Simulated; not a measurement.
# CdN6Zn, a composed functional: a self-consistent calculation at fixed positions

Program: an electronic-structure code (development build), plane waves with its own PAW datasets. The cell is a known structure type with other elements put in, then strained and with its atoms displaced. It was generated, and needn't be a real material.

## Input

Lengths are in Å, energies in eV and positions fractional. Keys for the starting density, mixing and convergence are left out.

```yaml
crystal:
  lattice:
    - [2.452259, 4.25183, -0.006338]
    - [-2.452143, 4.251763, -0.001384]
    - [-0.004523, -2.838564, 4.444772]
  atoms:
    - { symbol: Cd, position: [0.488693, 0.517344, 0.492637] }
    - { symbol: "N", position: [0.2365, 0.652809, 0.762201] }
    - { symbol: "N", position: [0.907681, 0.241422, 0.753803] }
    - { symbol: "N", position: [0.61619, 0.9167, 0.771095] }
    - { symbol: "N", position: [0.743231, 0.404675, 0.254592] }
    - { symbol: "N", position: [0.118462, 0.763107, 0.262959] }
    - { symbol: "N", position: [0.373002, 0.12507, 0.237514] }
    - { symbol: Zn, position: [0.997996, 0.003744, 0.995506] }
kpoints:
  mp_grid: { grid: [5, 5, 4], shift: [0.5, 0.5, 0.5] }
magnetization:
  spin_polarized: false
scf:
  occupations: { method: fermi_dirac }
  lower_state_search: "off"
hamiltonian:
  pseudopotentials: { kind: paw }
  xc:
    exchange: { pbe: { weight: 1.0, kappa: 0.532, mu: 0.2229 } }
    correlation: pbesol
basis:
  ecutwfc: 420
```

## Result

- Free energy: -13854.9733 eV per cell, -1731.8717 eV per atom (its zero depends on the PAW datasets)
- Energy extrapolated to zero smearing: -13854.8358 eV per cell
- Valence electrons: 62
- k-points at the start of the run: 50
- Spin: not polarised

Electrons near each atom are the smooth valence density's integral over a sphere (radii in Å: Cd 1.40, N 1.02, Zn 1.40). The spheres may overlap, only waves up to 11 Å⁻¹ are summed, and the values aren't ionic charges.

| Atom | Electrons |
|---|---|
| Cd 1 | 20.26 |
| N 2 | 4.54 |
| N 3 | 4.43 |
| N 4 | 4.49 |
| N 5 | 4.50 |
| N 6 | 4.58 |
| N 7 | 4.49 |
| Zn 8 | 13.24 |

Long-wave Fourier components of the smooth valence density, as its integral over the cell times exp(-iG·r), in electrons:

| h k l | d, Å | Re | Im |
|---|---|---|---|
| 0 0 1 | 4.442 | -5.50 | -0.50 |
| 1 1 -1 | 4.053 | -6.17 | 0.83 |
| 0 1 0 | 4.049 | -4.77 | 1.67 |
| 1 0 0 | 4.045 | -5.36 | -1.68 |
| 1 0 -1 | 3.587 | 25.2 | -0.46 |
| 1 1 0 | 3.581 | 26.3 | -1.00 |
| 0 1 -1 | 3.581 | 26.2 | -4.18 |
| 1 1 -2 | 2.625 | 18.1 | -2.38 |
| 0 1 1 | 2.623 | 18.5 | 0.33 |
| 1 0 1 | 2.618 | 17.4 | 2.23 |
| 2 1 -1 | 2.454 | 10.6 | -0.05 |
| 1 2 -1 | 2.454 | 11.4 | -1.73 |
| 1 -1 0 | 2.452 | 11.2 | 1.43 |
| 1 0 -2 | 2.260 | -3.79 | 0.13 |

This state isn't known to be the ground state.
